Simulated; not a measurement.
# Ru2O6Tl2, r2SCAN: a self-consistent calculation at fixed positions

Program: an electronic-structure code (development build), plane waves with its own PAW datasets. The cell is a known structure type with other elements put in, at an estimated volume. It was generated, and needn't be a real material.

## Input

Lengths are in Å, energies in eV and positions fractional. Keys for the starting density, mixing and convergence are left out.

```yaml
crystal:
  lattice:
    - [0.0, 3.84956172, 3.84956172]
    - [3.84956172, 0.0, 3.84956172]
    - [3.84956172, 3.84956172, 0.0]
  atoms:
    - { symbol: Ru, position: [0.0, 0.0, 0.0], spin: 3.0 }
    - { symbol: Ru, position: [0.5, 0.5, 0.5], spin: -3.0 }
    - { symbol: O, position: [0.75, 0.25, 0.25] }
    - { symbol: O, position: [0.25, 0.75, 0.75] }
    - { symbol: O, position: [0.25, 0.75, 0.25] }
    - { symbol: O, position: [0.75, 0.25, 0.75] }
    - { symbol: O, position: [0.25, 0.25, 0.75] }
    - { symbol: O, position: [0.75, 0.75, 0.25] }
    - { symbol: Tl, position: [0.25, 0.25, 0.25] }
    - { symbol: Tl, position: [0.75, 0.75, 0.75] }
kpoints:
  mp_grid: { grid: [4, 4, 4], shift: [0.0, 0.0, 0.0] }
magnetization:
  spin_polarized: true
scf:
  occupations: { method: fermi_dirac, width: 0.0894 }
hamiltonian:
  pseudopotentials: { kind: paw }
  xc: r2scan
basis:
  ecutwfc: 500
```

## Result

- Free energy: -38103.0471 eV per cell, -3810.3047 eV per atom (its zero depends on the PAW datasets)
- Energy extrapolated to zero smearing: -38103.0039 eV per cell
- Valence electrons: 94
- k-points at the start of the run: 8
- Spin: collinear
- Total spin moment of the cell: about 0.0 μB

Electrons near each atom are the smooth valence density's integral over a sphere (radii in Å: Ru 1.40, O 0.95, Tl 1.40). The spheres may overlap, only waves up to 11 Å⁻¹ are summed, and the values aren't ionic charges. The spin moments are the program's own, from other spheres that don't overlap.

| Atom | Electrons | Spin moment, μB |
|---|---|---|
| Ru 1 | 16.09 | 0.85 |
| Ru 2 | 16.09 | -0.85 |
| O 3 | 5.76 | 0.00 |
| O 4 | 5.76 | 0.00 |
| O 5 | 5.76 | 0.00 |
| O 6 | 5.76 | 0.00 |
| O 7 | 5.76 | 0.00 |
| O 8 | 5.76 | 0.00 |
| Tl 9 | 11.21 | 0.00 |
| Tl 10 | 11.21 | 0.00 |

Long-wave Fourier components of the smooth valence density, as its integral over the cell times exp(-iG·r), in electrons:

| h k l | d, Å | Re | Im |
|---|---|---|---|
| 0 1 1 | 3.850 | 15.4 | 0.00 |
| 1 0 1 | 3.850 | 15.4 | 0.00 |
| 1 1 0 | 3.850 | 15.4 | 0.00 |
| 1 1 2 | 2.722 | 21.2 | 0.00 |
| 1 2 1 | 2.722 | 21.2 | 0.00 |
| 1 -1 0 | 2.722 | 21.2 | 0.00 |
| 2 1 1 | 2.722 | 21.2 | 0.00 |
| 0 1 -1 | 2.722 | 21.2 | 0.00 |
| 1 0 -1 | 2.722 | 21.2 | 0.00 |
| 0 2 0 | 2.223 | -16.5 | 0.00 |
| 2 0 0 | 2.223 | -16.5 | 0.00 |
| 2 2 2 | 2.223 | -16.5 | 0.00 |
| 0 0 2 | 2.223 | -16.5 | 0.00 |
| 0 2 2 | 1.925 | 35.1 | 0.00 |

This state isn't known to be the ground state.
